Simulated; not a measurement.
# Lu2B4Co6, r2SCAN: a self-consistent calculation at fixed positions

Program: an electronic-structure code (development build), plane waves with its own PAW datasets. The cell is strained, with displaced atoms. It was generated, and needn't be a real material.

## Input

Lengths are in Å, energies in eV and positions fractional. Keys for the starting density, mixing and convergence are left out.

```yaml
crystal:
  lattice:
    - [5.084341, 0.019238, -0.061015]
    - [-2.52551, 4.076684, 0.082508]
    - [-0.074685, 0.073497, 5.870848]
  atoms:
    - { symbol: Lu, position: [0.998974, 0.983805, 0.991909] }
    - { symbol: Lu, position: [0.030844, 0.036335, 0.486341] }
    - { symbol: B, position: [0.325279, 0.635081, 0.008704] }
    - { symbol: B, position: [0.304066, 0.668105, 0.531812] }
    - { symbol: B, position: [0.67395, 0.355437, 0.008716] }
    - { symbol: B, position: [0.645335, 0.288571, 0.498075] }
    - { symbol: Co, position: [0.495626, 0.959093, 0.277729] }
    - { symbol: Co, position: [0.494122, 0.997961, 0.73257] }
    - { symbol: Co, position: [0.510293, 0.480322, 0.258198] }
    - { symbol: Co, position: [0.482387, 0.451155, 0.742768] }
    - { symbol: Co, position: [0.021051, 0.500371, 0.264864] }
    - { symbol: Co, position: [0.995685, 0.488677, 0.752375] }
kpoints:
  mp_grid: { grid: [4, 5, 3], shift: [0.0, 0.5, 0.0] }
magnetization:
  spin_polarized: false
scf:
  occupations: { method: cold, width: 0.2222 }
  lower_state_search: "off"
hamiltonian:
  pseudopotentials: { kind: paw }
  xc: r2scan
basis:
  ecutwfc: 500
```

## Result

- Free energy: -60905.9166 eV per cell, -5075.4930 eV per atom (its zero depends on the PAW datasets)
- Energy extrapolated to zero smearing: -60905.9328 eV per cell
- Valence electrons: 164
- k-points at the start of the run: 31
- Spin: not polarised

Electrons near each atom are the smooth valence density's integral over a sphere (radii in Å: Lu 1.40, B 1.15, Co 1.39). The spheres may overlap, only waves up to 11 Å⁻¹ are summed, and the values aren't ionic charges.

| Atom | Electrons |
|---|---|
| Lu 1 | 23.11 |
| Lu 2 | 23.27 |
| B 3 | 3.05 |
| B 4 | 3.66 |
| B 5 | 3.11 |
| B 6 | 3.58 |
| Co 7 | 17.79 |
| Co 8 | 17.97 |
| Co 9 | 17.62 |
| Co 10 | 17.67 |
| Co 11 | 17.64 |
| Co 12 | 17.67 |

Long-wave Fourier components of the smooth valence density, as its integral over the cell times exp(-iG·r), in electrons:

| h k l | d, Å | Re | Im |
|---|---|---|---|
| 0 0 1 | 5.868 | -7.09 | -0.37 |
| 1 0 0 | 4.332 | 7.42 | -7.32 |
| 1 -1 0 | 4.300 | 7.25 | -1.35 |
| 0 1 0 | 4.085 | 7.10 | -6.06 |
| 1 -1 -1 | 3.527 | -0.13 | -1.28 |
| 1 0 -1 | 3.498 | 4.16 | 4.81 |
| 1 0 1 | 3.473 | 4.94 | 3.72 |
| 1 -1 1 | 3.413 | 8.80 | -4.12 |
| 0 1 1 | 3.393 | 3.89 | 6.22 |
| 0 1 -1 | 3.314 | -7.66 | 5.34 |
| 0 0 2 | 2.934 | -34.8 | 8.20 |
| 2 -1 0 | 2.542 | 12.0 | 2.08 |
| 1 -1 -2 | 2.463 | 50.2 | -1.63 |
| 1 0 -2 | 2.438 | 49.0 | -5.60 |

This state isn't known to be the ground state.
